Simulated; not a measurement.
# Ag, r2SCAN: a self-consistent calculation at fixed positions

Program: an electronic-structure code (development build), plane waves with its own PAW datasets. The cell matches entry 9013053 of the Crystallography Open Database, at 0.976 times its volume per atom.

## Input

Lengths are in Å, energies in eV and positions fractional. Keys for the starting density, mixing and convergence are left out.

```yaml
crystal:
  lattice:
    - [0.0, 2.06941439, 2.06941439]
    - [2.06941439, 0.0, 2.06941439]
    - [2.06941439, 2.06941439, 0.0]
  atoms:
    - { symbol: Ag, position: [0.0, 0.0, 0.0] }
kpoints:
  mp_grid: { grid: [7, 7, 7], shift: [0.0, 0.0, 0.0] }
magnetization:
  spin_polarized: false
scf:
  occupations: { method: fermi_dirac }
  lower_state_search: "off"
hamiltonian:
  pseudopotentials: { kind: paw }
  xc: r2scan
basis:
  ecutwfc: 500
```

## Result

- Free energy: -7603.9944 eV per cell, -7603.9944 eV per atom (its zero depends on the PAW datasets)
- Energy extrapolated to zero smearing: -7603.9926 eV per cell
- Valence electrons: 19
- k-points at the start of the run: 20
- Spin: not polarised

Electrons near each atom are the smooth valence density's integral over a sphere (radii in Å: Ag 1.40). The spheres may overlap, only waves up to 11 Å⁻¹ are summed, and the values aren't ionic charges.

| Atom | Electrons |
|---|---|
| Ag 1 | 18.08 |

Long-wave Fourier components of the smooth valence density, as its integral over the cell times exp(-iG·r), in electrons:

| h k l | d, Å | Re | Im |
|---|---|---|---|
| 0 0 1 | 2.390 | 10.4 | 0.00 |
| 0 1 0 | 2.390 | 10.4 | 0.00 |
| 1 0 0 | 2.390 | 10.4 | 0.00 |
| 1 1 1 | 2.390 | 10.4 | 0.00 |
| 0 1 1 | 2.069 | 8.77 | 0.00 |
| 1 0 1 | 2.069 | 8.77 | 0.00 |
| 1 1 0 | 2.069 | 8.77 | 0.00 |
| 0 1 -1 | 1.463 | 4.77 | 0.00 |
| 1 0 -1 | 1.463 | 4.77 | 0.00 |
| 1 1 2 | 1.463 | 4.77 | 0.00 |
| 1 2 1 | 1.463 | 4.77 | 0.00 |
| 1 -1 0 | 1.463 | 4.77 | 0.00 |
| 2 1 1 | 1.463 | 4.77 | 0.00 |
| 0 1 2 | 1.248 | 3.06 | 0.00 |

This state isn't known to be the ground state.
